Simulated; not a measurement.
# Pd3Pb2La4, PBEsol: a self-consistent calculation at fixed positions

Program: an electronic-structure code (development build), plane waves with its own PAW datasets. The cell is a crystal's, with a point defect. It was generated, and needn't be a real material.

## Input

Lengths are in Å, energies in eV and positions fractional. Keys for the starting density, mixing and convergence are left out.

```yaml
crystal:
  lattice:
    - [7.817562, -0.017354, 0.067702]
    - [-0.017354, 8.007894, 0.067617]
    - [0.033495, 0.033453, 3.850395]
  atoms:
    - { symbol: Pd, position: [0.351038, 0.901146, 0.934334] }
    - { symbol: Pd, position: [0.601479, 0.102088, 0.034101] }
    - { symbol: Pd, position: [0.883943, 0.676995, 0.983663] }
    - { symbol: Pb, position: [0.964604, 0.995361, 0.956852] }
    - { symbol: Pb, position: [0.475107, 0.489337, 0.960012] }
    - { symbol: La, position: [0.168004, 0.666805, 0.476328] }
    - { symbol: La, position: [0.280875, 0.19269, 0.515795] }
    - { symbol: La, position: [0.861873, 0.339818, 0.489469] }
    - { symbol: La, position: [0.682429, 0.859277, 0.485552] }
kpoints:
  mp_grid: { grid: [3, 3, 5], shift: [0.5, 0.0, 0.0] }
magnetization:
  spin_polarized: false
scf:
  occupations: { method: fermi_dirac }
  lower_state_search: "off"
hamiltonian:
  pseudopotentials: { kind: paw }
  xc: pbesol
basis:
  ecutwfc: 420
```

## Result

- Free energy: -68879.9855 eV per cell, -7653.3317 eV per atom (its zero depends on the PAW datasets)
- Energy extrapolated to zero smearing: -68879.8671 eV per cell
- Valence electrons: 126
- k-points at the start of the run: 23
- Spin: not polarised

Electrons near each atom are the smooth valence density's integral over a sphere (radii in Å: Pd 1.40, Pb 1.40, La 1.40). The spheres may overlap, only waves up to 11 Å⁻¹ are summed, and the values aren't ionic charges.

| Atom | Electrons |
|---|---|
| Pd 1 | 17.35 |
| Pd 2 | 17.39 |
| Pd 3 | 17.43 |
| Pb 4 | 12.26 |
| Pb 5 | 12.06 |
| La 6 | 8.28 |
| La 7 | 8.25 |
| La 8 | 8.19 |
| La 9 | 8.39 |

Long-wave Fourier components of the smooth valence density, as its integral over the cell times exp(-iG·r), in electrons:

| h k l | d, Å | Re | Im |
|---|---|---|---|
| 0 1 0 | 8.007 | 19.4 | 13.1 |
| 1 0 0 | 7.817 | -6.19 | 6.86 |
| 1 -1 0 | 5.606 | -9.42 | -12.9 |
| 1 1 0 | 5.580 | -6.19 | 10.7 |
| 0 2 0 | 4.003 | 8.10 | -7.31 |
| 2 0 0 | 3.908 | 5.92 | 19.3 |
| 0 0 1 | 3.849 | 35.2 | 7.69 |
| 1 -2 0 | 3.570 | -22.2 | 3.93 |
| 1 2 0 | 3.557 | -3.92 | -8.86 |
| 2 -1 0 | 3.519 | 10.3 | -3.42 |
| 2 1 0 | 3.506 | -16.8 | -10.1 |
| 0 1 1 | 3.493 | 9.60 | 13.3 |
| 1 0 1 | 3.478 | -5.00 | 7.67 |
| 0 1 -1 | 3.446 | 18.7 | 9.16 |

This state isn't known to be the ground state.
